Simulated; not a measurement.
# Ba2ReN6Mg, r2SCAN: a self-consistent calculation at fixed positions

Program: an electronic-structure code (development build), plane waves with its own PAW datasets. The cell is a known structure type with other elements put in, at an estimated volume. It was generated, and needn't be a real material.

## Input

Lengths are in Å, energies in eV and positions fractional. Keys for the starting density, mixing and convergence are left out.

```yaml
crystal:
  lattice:
    - [0.0, 4.125473, 4.125473]
    - [4.125473, 0.0, 4.125473]
    - [4.125473, 4.125473, 0.0]
  atoms:
    - { symbol: Ba, position: [0.25, 0.25, 0.25] }
    - { symbol: Ba, position: [0.75, 0.75, 0.75] }
    - { symbol: Re, position: [0.0, 0.0, 0.0] }
    - { symbol: "N", position: [0.7575, 0.2425, 0.2425] }
    - { symbol: "N", position: [0.2425, 0.7575, 0.2425] }
    - { symbol: "N", position: [0.2425, 0.7575, 0.7575] }
    - { symbol: "N", position: [0.7575, 0.2425, 0.7575] }
    - { symbol: "N", position: [0.2425, 0.2425, 0.7575] }
    - { symbol: "N", position: [0.7575, 0.7575, 0.2425] }
    - { symbol: Mg, position: [0.5, 0.5, 0.5] }
kpoints:
  mp_grid: { grid: [4, 4, 4], shift: [0.0, 0.0, 0.0] }
magnetization:
  spin_polarized: false
scf:
  occupations: { method: tetrahedron }
  lower_state_search: "off"
hamiltonian:
  pseudopotentials: { kind: paw }
  xc: r2scan
basis:
  ecutwfc: 500
```

## Result

- Free energy: -27044.8179 eV per cell, -2704.4818 eV per atom (its zero depends on the PAW datasets)
- Valence electrons: 75
- k-points at the start of the run: 8
- Spin: not polarised

Electrons near each atom are the smooth valence density's integral over a sphere (radii in Å: Ba 1.40, Re 1.40, N 1.02, Mg 1.40). The spheres may overlap, only waves up to 11 Å⁻¹ are summed, and the values aren't ionic charges.

| Atom | Electrons |
|---|---|
| Ba 1 | 7.42 |
| Ba 2 | 7.42 |
| Re 3 | 14.32 |
| N 4 | 4.72 |
| N 5 | 4.72 |
| N 6 | 4.72 |
| N 7 | 4.72 |
| N 8 | 4.72 |
| N 9 | 4.72 |
| Mg 10 | 9.70 |

Long-wave Fourier components of the smooth valence density, as its integral over the cell times exp(-iG·r), in electrons:

| h k l | d, Å | Re | Im |
|---|---|---|---|
| 0 0 1 | 4.764 | 4.10 | 0.00 |
| 0 1 0 | 4.764 | 4.10 | 0.00 |
| 1 0 0 | 4.764 | 4.10 | 0.00 |
| 1 1 1 | 4.764 | 4.10 | 0.00 |
| 0 1 1 | 4.125 | 16.0 | 0.00 |
| 1 0 1 | 4.125 | 16.0 | 0.00 |
| 1 1 0 | 4.125 | 16.0 | 0.00 |
| 0 1 -1 | 2.917 | 14.7 | 0.00 |
| 1 0 -1 | 2.917 | 14.7 | 0.00 |
| 1 1 2 | 2.917 | 14.7 | 0.00 |
| 1 -1 0 | 2.917 | 14.7 | 0.00 |
| 1 2 1 | 2.917 | 14.7 | 0.00 |
| 2 1 1 | 2.917 | 14.7 | 0.00 |
| 0 1 2 | 2.488 | -0.38 | 0.00 |

This state isn't known to be the ground state.
